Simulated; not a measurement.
# Sn4Eu2, PBE: a self-consistent calculation at fixed positions

Program: an electronic-structure code (development build), plane waves with its own PAW datasets. The cell is a known structure type with other elements put in, at an estimated volume. It was generated, and needn't be a real material.

## Input

Lengths are in Å, energies in eV and positions fractional. Keys for the starting density, mixing and convergence are left out.

```yaml
crystal:
  lattice:
    - [5.060113, 0.0, 0.0]
    - [-2.530056, 4.38219, 0.0]
    - [0.0, 0.0, 8.003624]
  atoms:
    - { symbol: Sn, position: [0.3333, 0.6667, 0.454] }
    - { symbol: Sn, position: [0.6666, 0.3333, 0.954] }
    - { symbol: Sn, position: [0.3333, 0.6667, 0.046] }
    - { symbol: Sn, position: [0.6667, 0.3334, 0.546] }
    - { symbol: Eu, position: [0.0, 0.0, 0.25] }
    - { symbol: Eu, position: [0.0, 0.0, 0.75] }
kpoints:
  mp_grid: { grid: [4, 4, 3], shift: [0.0, 0.0, 0.5] }
magnetization:
  spin_polarized: false
scf:
  occupations: { method: fermi_dirac }
  lower_state_search: "off"
hamiltonian:
  pseudopotentials: { kind: paw }
  xc: pbe
basis:
  ecutwfc: 420
```

## Result

- Free energy: -41618.8976 eV per cell, -6936.4829 eV per atom (its zero depends on the PAW datasets)
- Energy extrapolated to zero smearing: -41618.0092 eV per cell
- Valence electrons: 90
- k-points at the start of the run: 17
- Spin: not polarised

Electrons near each atom are the smooth valence density's integral over a sphere (radii in Å: Sn 1.40, Eu 1.40). The spheres may overlap, only waves up to 11 Å⁻¹ are summed, and the values aren't ionic charges.

| Atom | Electrons |
|---|---|
| Sn 1 | 12.25 |
| Sn 2 | 12.25 |
| Sn 3 | 12.25 |
| Sn 4 | 12.25 |
| Eu 5 | 14.73 |
| Eu 6 | 14.73 |

Long-wave Fourier components of the smooth valence density, as its integral over the cell times exp(-iG·r), in electrons:

| h k l | d, Å | Re | Im |
|---|---|---|---|
| 0 1 0 | 4.382 | 3.93 | 0.00 |
| 1 0 0 | 4.382 | 3.93 | 0.00 |
| 1 -1 0 | 4.382 | 3.92 | -0.01 |
| 0 0 2 | 4.002 | 9.86 | 0.00 |
| 0 1 1 | 3.844 | 9.66 | 0.00 |
| 0 1 -1 | 3.844 | -9.65 | 0.00 |
| 1 0 1 | 3.844 | -9.66 | 0.00 |
| 1 0 -1 | 3.844 | 9.65 | 0.00 |
| 1 -1 1 | 3.844 | 9.66 | 0.00 |
| 1 -1 -1 | 3.844 | -9.66 | 0.00 |
| 0 1 2 | 2.955 | -32.4 | 0.00 |
| 0 1 -2 | 2.955 | -32.4 | 0.00 |
| 1 0 2 | 2.955 | -32.4 | 0.00 |
| 1 0 -2 | 2.955 | -32.4 | 0.00 |

This state isn't known to be the ground state.
